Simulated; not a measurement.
# Mn2O4, PBE +U: a self-consistent calculation at fixed positions

Program: an electronic-structure code (development build), plane waves with its own PAW datasets. The cell is a known structure type with other elements put in, at an estimated volume. It was generated, and needn't be a real material.

## Input

Lengths are in Å, energies in eV and positions fractional. Keys for the starting density, mixing and convergence are left out.

```yaml
crystal:
  lattice:
    - [4.48480551, 0.0, 0.0]
    - [0.0, 4.48480551, 0.0]
    - [0.0, 0.0, 2.94809442]
  atoms:
    - { symbol: Mn, position: [0.0, 0.0, 0.0], spin: 3.0 }
    - { symbol: Mn, position: [0.5, 0.5, 0.5], spin: 3.0 }
    - { symbol: O, position: [0.304, 0.304, 0.0] }
    - { symbol: O, position: [0.696, 0.696, 0.0] }
    - { symbol: O, position: [0.804, 0.196, 0.5] }
    - { symbol: O, position: [0.196, 0.804, 0.5] }
kpoints:
  mp_grid: { grid: [4, 4, 6], shift: [0.0, 0.0, 0.5] }
magnetization:
  spin_polarized: true
scf:
  occupations: { method: gaussian, width: 0.014 }
hamiltonian:
  pseudopotentials: { kind: paw }
  xc: pbe
  hubbard:
    projectors: all-electron-ortho-atomic
    sites: [{ species: Mn, l: d, u_eff: 4.27 }]
basis:
  ecutwfc: 420
```

## Result

- Free energy: -10061.7916 eV per cell, -1676.9653 eV per atom (its zero depends on the PAW datasets)
- Energy extrapolated to zero smearing: -10061.7915 eV per cell
- Valence electrons: 54
- k-points at the start of the run: 18
- Spin: collinear
- Total spin moment of the cell: about 6.0 μB

Electrons near each atom are the smooth valence density's integral over a sphere (radii in Å: Mn 1.40, O 0.95). The spheres may overlap, only waves up to 11 Å⁻¹ are summed, and the values aren't ionic charges. The spin moments are the program's own, from other spheres that don't overlap.

| Atom | Electrons | Spin moment, μB |
|---|---|---|
| Mn 1 | 15.41 | 2.88 |
| Mn 2 | 15.41 | 2.88 |
| O 3 | 5.70 | -0.14 |
| O 4 | 5.70 | -0.14 |
| O 5 | 5.70 | -0.14 |
| O 6 | 5.70 | -0.14 |

Long-wave Fourier components of the smooth valence density, as its integral over the cell times exp(-iG·r), in electrons:

| h k l | d, Å | Re | Im |
|---|---|---|---|
| 1 1 0 | 3.171 | 22.8 | 0.00 |
| 1 -1 0 | 3.171 | 22.8 | 0.00 |
| 0 1 1 | 2.463 | 12.7 | 0.00 |
| 0 1 -1 | 2.463 | 12.7 | 0.00 |
| 1 0 1 | 2.463 | 12.7 | 0.00 |
| 1 0 -1 | 2.463 | 12.7 | 0.00 |
| 0 2 0 | 2.242 | 5.84 | 0.00 |
| 2 0 0 | 2.242 | 5.84 | 0.00 |
| 1 1 1 | 2.159 | -11.9 | 0.00 |
| 1 1 -1 | 2.159 | -11.9 | 0.00 |
| 1 -1 1 | 2.159 | 11.9 | 0.00 |
| 1 -1 -1 | 2.159 | 11.9 | 0.00 |
| 1 2 0 | 2.006 | 7.19 | 0.00 |
| 1 -2 0 | 2.006 | -7.19 | 0.00 |

This state isn't known to be the ground state.
